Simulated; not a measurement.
# ZnF6Sn, r2SCAN: a self-consistent calculation at fixed positions

Program: an electronic-structure code (development build), plane waves with its own PAW datasets. The cell matches entry 1537433 of the Crystallography Open Database, at 1.040 times its volume per atom.

## Input

Lengths are in Å, energies in eV and positions fractional. Keys for the starting density, mixing and convergence are left out.

```yaml
crystal:
  lattice:
    - [5.284162, 0.0, 0.0]
    - [-2.642081, 4.57622, 0.0]
    - [-2.642081, 1.525407, 4.660446]
  atoms:
    - { symbol: Zn, position: [0.5, 0.5, 0.5] }
    - { symbol: F, position: [0.421, 0.981, 0.249] }
    - { symbol: F, position: [0.019, 0.191, 0.249] }
    - { symbol: F, position: [0.809, 0.579, 0.249] }
    - { symbol: F, position: [0.579, 0.019, 0.751] }
    - { symbol: F, position: [0.981, 0.809, 0.751] }
    - { symbol: F, position: [0.191, 0.421, 0.751] }
    - { symbol: Sn, position: [0.0, 0.0, 0.0] }
kpoints:
  mp_grid: { grid: [4, 4, 4], shift: [0.0, 0.0, 0.5] }
magnetization:
  spin_polarized: false
scf:
  occupations: { method: fermi_dirac, width: 0.0343 }
  lower_state_search: "off"
hamiltonian:
  pseudopotentials: { kind: paw }
  xc: r2scan
basis:
  ecutwfc: 500
```

## Result

- Free energy: -14224.4243 eV per cell, -1778.0530 eV per atom (its zero depends on the PAW datasets)
- Energy extrapolated to zero smearing: -14224.4243 eV per cell
- Valence electrons: 68
- k-points at the start of the run: 12
- Spin: not polarised

Electrons near each atom are the smooth valence density's integral over a sphere (radii in Å: Zn 1.40, F 0.96, Sn 1.40). The spheres may overlap, only waves up to 11 Å⁻¹ are summed, and the values aren't ionic charges.

| Atom | Electrons |
|---|---|
| Zn 1 | 10.40 |
| F 2 | 6.70 |
| F 3 | 6.70 |
| F 4 | 6.70 |
| F 5 | 6.70 |
| F 6 | 6.70 |
| F 7 | 6.70 |
| Sn 8 | 12.61 |

Long-wave Fourier components of the smooth valence density, as its integral over the cell times exp(-iG·r), in electrons:

| h k l | d, Å | Re | Im |
|---|---|---|---|
| 0 0 1 | 4.660 | 0.89 | 0.00 |
| 0 1 0 | 4.349 | 6.54 | 0.00 |
| 1 0 0 | 4.349 | 6.54 | 0.00 |
| 1 -1 -1 | 4.349 | 6.54 | 0.00 |
| 1 0 -1 | 3.829 | 14.4 | 0.00 |
| 0 1 1 | 3.829 | 14.4 | 0.00 |
| 1 -1 0 | 3.829 | 14.4 | 0.00 |
| 1 0 1 | 2.778 | 19.1 | 0.00 |
| 0 1 -1 | 2.778 | 19.1 | 0.00 |
| 1 -1 -2 | 2.778 | 19.1 | 0.00 |
| 1 1 0 | 2.642 | 1.45 | 0.00 |
| 2 -1 -1 | 2.642 | 1.45 | 0.00 |
| 1 -2 -1 | 2.642 | 1.45 | 0.00 |
| 0 1 2 | 2.386 | -5.41 | 0.00 |

This state isn't known to be the ground state.
